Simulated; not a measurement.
# Ir2Ti2, r2SCAN: a self-consistent calculation at fixed positions

Program: an electronic-structure code (development build), plane waves with its own PAW datasets. The cell is strained, with displaced atoms. It was generated, and needn't be a real material.

## Input

Lengths are in Å, energies in eV and positions fractional. Keys for the starting density, mixing and convergence are left out.

```yaml
crystal:
  lattice:
    - [5.685105, -0.212908, 0.223332]
    - [-0.106454, 2.979175, 0.006033]
    - [0.131556, 0.007108, 3.407326]
  atoms:
    - { symbol: Ir, position: [0.026971, 0.012973, 0.009616] }
    - { symbol: Ir, position: [0.47699, 0.950545, 0.941612] }
    - { symbol: Ti, position: [0.251331, 0.502184, 0.518268] }
    - { symbol: Ti, position: [0.723719, 0.473133, 0.445181] }
kpoints:
  mp_grid: { grid: [3, 6, 5], shift: [0.5, 0.0, 0.0] }
magnetization:
  spin_polarized: false
scf:
  occupations: { method: methfessel_paxton, width: 0.0163 }
  lower_state_search: "off"
hamiltonian:
  pseudopotentials: { kind: paw }
  xc: r2scan
basis:
  ecutwfc: 500
```

## Result

- Free energy: -28908.6452 eV per cell, -7227.1613 eV per atom (its zero depends on the PAW datasets)
- Energy extrapolated to zero smearing: -28908.6452 eV per cell
- Valence electrons: 58
- k-points at the start of the run: 46
- Spin: not polarised

Electrons near each atom are the smooth valence density's integral over a sphere (radii in Å: Ir 1.40, Ti 1.40). The spheres may overlap, only waves up to 11 Å⁻¹ are summed, and the values aren't ionic charges.

| Atom | Electrons |
|---|---|
| Ir 1 | 16.28 |
| Ir 2 | 16.42 |
| Ti 3 | 11.64 |
| Ti 4 | 11.17 |

Long-wave Fourier components of the smooth valence density, as the integral over the cell of the density times exp(-iG·r), in electrons:

| h k l | d, Å | Re | Im |
|---|---|---|---|
| 1 0 0 | 5.661 | -1.81 | -4.69 |
| 0 0 1 | 3.400 | 6.02 | 1.57 |
| 1 0 1 | 3.020 | 5.53 | -6.33 |
| 0 1 0 | 2.973 | 4.97 | 1.12 |
| 2 0 0 | 2.830 | 4.38 | -2.61 |
| 1 0 -1 | 2.819 | -1.75 | 1.18 |
| 1 -1 0 | 2.715 | 0.05 | 0.78 |
| 1 1 0 | 2.556 | 2.81 | -5.40 |
| 2 0 1 | 2.264 | 21.7 | 4.30 |
| 0 1 1 | 2.247 | 22.4 | 5.35 |
| 0 1 -1 | 2.229 | 24.4 | -0.93 |
| 1 -1 1 | 2.153 | -2.29 | -2.57 |
| 2 -1 0 | 2.130 | 22.8 | -0.96 |
| 2 0 -1 | 2.096 | 22.1 | -1.74 |

This state isn't known to be the ground state.
